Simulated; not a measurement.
# Ba2CuBrO2, a composed functional: a self-consistent calculation at fixed positions

Program: an electronic-structure code (development build), plane waves with its own PAW datasets. The cell is strained, with displaced atoms. It was generated, and needn't be a real material.

## Input

Lengths are in Å, energies in eV and positions fractional. Keys for the starting density, mixing and convergence are left out.

```yaml
crystal:
  lattice:
    - [3.98636, 0.036626, 0.095483]
    - [-1.961461, 3.863765, -0.096253]
    - [-1.763903, 1.147408, 9.587216]
  atoms:
    - { symbol: Ba, position: [0.742997, 0.255432, 0.24139] }
    - { symbol: Ba, position: [0.240828, 0.730513, 0.760464] }
    - { symbol: Cu, position: [0.50224, 0.506874, 0.498558], spin: 1.0 }
    - { symbol: Br, position: [0.999774, 0.999331, 0.003095] }
    - { symbol: O, position: [0.436846, 0.558204, 0.314992] }
    - { symbol: O, position: [0.561468, 0.447459, 0.681871] }
kpoints:
  mp_grid: { grid: [3, 3, 1], shift: [0, 0, 0] }
magnetization:
  spin_polarized: true
scf:
  occupations: { method: fermi_dirac, width: 0.1341 }
hamiltonian:
  pseudopotentials: { kind: paw }
  xc:
    exchange: pbe
    correlation: pbe
    exx: { coeff: 0.499, omega: 0.172 }
basis:
  ecutwfc: 420
```

## Result

The hybrid ran on the mesh above. Its free energy and density were then corrected to a 5×5×2 mesh, by adding the change that a PBE run showed between the two meshes.

- Free energy: -22470.6917 eV per cell, -3745.1153 eV per atom (its zero depends on the PAW datasets)
- Valence electrons: 58
- k-points at the start of the run: 5
- Spin: collinear, with every site's spin moment under 0.01 μB

Electrons near each atom are the smooth valence density's integral over a sphere (radii in Å: Ba 1.40, Cu 1.40, Br 1.40, O 0.95). The spheres may overlap, only waves up to 11 Å⁻¹ are summed, and the values aren't ionic charges.

| Atom | Electrons |
|---|---|
| Ba 1 | 7.42 |
| Ba 2 | 7.42 |
| Cu 3 | 19.43 |
| Br 4 | 6.20 |
| O 5 | 5.78 |
| O 6 | 5.78 |

Long-wave Fourier components of the smooth valence density, as its integral over the cell times exp(-iG·r), in electrons:

| h k l | d, Å | Re | Im |
|---|---|---|---|
| 0 0 1 | 9.641 | -15.7 | -0.35 |
| 0 0 2 | 4.820 | 1.99 | 0.10 |
| 0 1 0 | 3.860 | -22.5 | 0.86 |
| 0 1 1 | 3.723 | 17.5 | -1.02 |
| 1 0 0 | 3.556 | -21.2 | 0.18 |
| 1 -1 -1 | 3.470 | -21.0 | -0.37 |
| 1 -1 0 | 3.461 | 17.9 | 0.56 |
| 0 1 -1 | 3.458 | 28.5 | -0.31 |
| 1 0 -1 | 3.442 | 17.7 | -0.80 |
| 1 0 1 | 3.240 | 26.5 | 0.21 |
| 0 0 3 | 3.214 | -3.99 | -0.30 |
| 0 1 2 | 3.184 | -8.44 | 0.26 |
| 1 -1 -2 | 3.099 | 25.2 | 0.41 |
| 1 -1 1 | 3.079 | -9.62 | -0.53 |

This state isn't known to be the ground state.
